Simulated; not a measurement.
# SmNi2Si2, PBE: a self-consistent calculation at fixed positions

Program: an electronic-structure code (development build), plane waves with its own PAW datasets. The cell is strained, with displaced atoms. It was generated, and needn't be a real material.

## Input

Lengths are in Å, energies in eV and positions fractional. Keys for the starting density, mixing and convergence are left out.

```yaml
crystal:
  lattice:
    - [-0.010843, 4.021316, 0.007514]
    - [3.975799, -0.010843, 0.022738]
    - [1.955236, 1.996235, -4.716595]
  atoms:
    - { symbol: Sm, position: [0.023927, 0.01889, 0.987672] }
    - { symbol: Ni, position: [0.756318, 0.245341, 0.485706] }
    - { symbol: Ni, position: [0.267997, 0.757553, 0.484063] }
    - { symbol: Si, position: [0.39967, 0.381299, 0.276197] }
    - { symbol: Si, position: [0.615189, 0.653269, 0.736179] }
kpoints:
  mp_grid: { grid: [5, 5, 4], shift: [0.0, 0.0, 0.5] }
magnetization:
  spin_polarized: false
scf:
  occupations: { method: fermi_dirac, width: 0.0151 }
  lower_state_search: "off"
hamiltonian:
  pseudopotentials: { kind: paw }
  xc: pbe
basis:
  ecutwfc: 420
```

## Result

- Free energy: -21194.2797 eV per cell, -4238.8559 eV per atom (its zero depends on the PAW datasets)
- Energy extrapolated to zero smearing: -21194.2705 eV per cell
- Valence electrons: 60
- k-points at the start of the run: 50
- Spin: not polarised

Electrons near each atom are the smooth valence density's integral over a sphere (radii in Å: Sm 1.40, Ni 1.38, Si 1.40). The spheres may overlap, only waves up to 11 Å⁻¹ are summed, and the values aren't ionic charges.

| Atom | Electrons |
|---|---|
| Sm 1 | 13.75 |
| Ni 2 | 18.09 |
| Ni 3 | 18.08 |
| Si 4 | 4.00 |
| Si 5 | 3.70 |

Long-wave Fourier components of the smooth valence density, as its integral over the cell times exp(-iG·r), in electrons:

| h k l | d, Å | Re | Im |
|---|---|---|---|
| 0 0 1 | 4.731 | -20.3 | -2.07 |
| 1 0 0 | 3.706 | 6.40 | -1.35 |
| 1 0 1 | 3.696 | 9.47 | -0.58 |
| 0 1 0 | 3.680 | 9.12 | -0.98 |
| 0 1 1 | 3.650 | 7.01 | -0.16 |
| 1 -1 0 | 2.835 | -16.6 | 1.66 |
| 1 1 1 | 2.820 | -16.7 | -2.18 |
| 1 0 -1 | 2.486 | 8.60 | -1.77 |
| 0 1 -1 | 2.485 | 6.67 | -1.33 |
| 1 0 2 | 2.477 | 7.26 | -0.17 |
| 0 1 2 | 2.457 | 8.34 | 0.20 |
| 1 -1 1 | 2.438 | 30.7 | 0.96 |
| 1 1 0 | 2.434 | 30.6 | -3.82 |
| 1 -1 -1 | 2.426 | 30.6 | -4.65 |

This state isn't known to be the ground state.
